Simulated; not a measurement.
# Ni12C4, BLYP: a self-consistent calculation at fixed positions

Program: an electronic-structure code (development build), plane waves with its own PAW datasets. The cell is strained, with displaced atoms. It was generated, and needn't be a real material.

## Input

Lengths are in Å, energies in eV and positions fractional. Keys for the starting density, mixing and convergence are left out.

```yaml
crystal:
  lattice:
    - [4.606374, 0.025395, 0.024244]
    - [0.032594, 5.841368, -0.024368]
    - [0.021503, -0.016839, 4.132364]
  atoms:
    - { symbol: Ni, position: [0.53272, 0.744173, 0.150407] }
    - { symbol: Ni, position: [0.966247, 0.237693, 0.643344] }
    - { symbol: Ni, position: [0.02161, 0.745518, 0.352818] }
    - { symbol: Ni, position: [0.471152, 0.251226, 0.868754] }
    - { symbol: Ni, position: [0.309458, 0.43898, 0.352536] }
    - { symbol: Ni, position: [0.172087, 0.555963, 0.83405] }
    - { symbol: Ni, position: [0.811918, 0.070972, 0.162332] }
    - { symbol: Ni, position: [0.683818, 0.94044, 0.661319] }
    - { symbol: Ni, position: [0.679564, 0.566791, 0.672841] }
    - { symbol: Ni, position: [0.819388, 0.444781, 0.169647] }
    - { symbol: Ni, position: [0.176671, 0.94538, 0.834154] }
    - { symbol: Ni, position: [0.304131, 0.061939, 0.349517] }
    - { symbol: C, position: [0.387797, 0.74508, 0.524385] }
    - { symbol: C, position: [0.124629, 0.255163, 0.053103] }
    - { symbol: C, position: [0.877003, 0.734826, 0.944319] }
    - { symbol: C, position: [0.613558, 0.247468, 0.467412] }
kpoints:
  mp_grid: { grid: [4, 3, 4], shift: [0.5, 0.0, 0.5] }
magnetization:
  spin_polarized: false
scf:
  occupations: { method: fermi_dirac, width: 0.0469 }
  lower_state_search: "off"
hamiltonian:
  pseudopotentials: { kind: paw }
  xc: blyp
basis:
  ecutwfc: 420
```

## Result

- Free energy: -71166.3861 eV per cell, -4447.8991 eV per atom (its zero depends on the PAW datasets)
- Energy extrapolated to zero smearing: -71166.3632 eV per cell
- Valence electrons: 232
- k-points at the start of the run: 24
- Spin: not polarised

Electrons near each atom are the smooth valence density's integral over a sphere (radii in Å: Ni 1.38, C 1.06). The spheres may overlap, only waves up to 11 Å⁻¹ are summed, and the values aren't ionic charges.

| Atom | Electrons |
|---|---|
| Ni 1 | 19.68 |
| Ni 2 | 19.65 |
| Ni 3 | 19.49 |
| Ni 4 | 19.62 |
| Ni 5 | 19.66 |
| Ni 6 | 19.57 |
| Ni 7 | 19.45 |
| Ni 8 | 19.55 |
| Ni 9 | 19.72 |
| Ni 10 | 19.68 |
| Ni 11 | 19.39 |
| Ni 12 | 19.55 |
| C 13 | 4.75 |
| C 14 | 4.70 |
| C 15 | 4.79 |
| C 16 | 4.69 |

Long-wave Fourier components of the smooth valence density, as its integral over the cell times exp(-iG·r), in electrons:

| h k l | d, Å | Re | Im |
|---|---|---|---|
| 0 1 0 | 5.841 | -0.73 | -1.16 |
| 1 0 0 | 4.606 | 2.76 | 1.54 |
| 0 0 1 | 4.132 | -2.15 | 0.38 |
| 1 1 0 | 3.636 | -1.63 | -0.55 |
| 1 -1 0 | 3.597 | 2.89 | 0.45 |
| 0 1 -1 | 3.387 | -7.47 | -2.81 |
| 0 1 1 | 3.360 | 4.31 | 1.00 |
| 1 0 1 | 3.092 | -3.42 | 2.37 |
| 1 0 -1 | 3.060 | -3.88 | 2.55 |
| 0 2 0 | 2.921 | 15.0 | -7.16 |
| 1 1 1 | 2.734 | 5.55 | 1.03 |
| 1 -1 1 | 2.731 | -8.00 | -0.69 |
| 1 1 -1 | 2.726 | 7.65 | -0.34 |
| 1 -1 -1 | 2.695 | -7.82 | -4.44 |

This state isn't known to be the ground state.
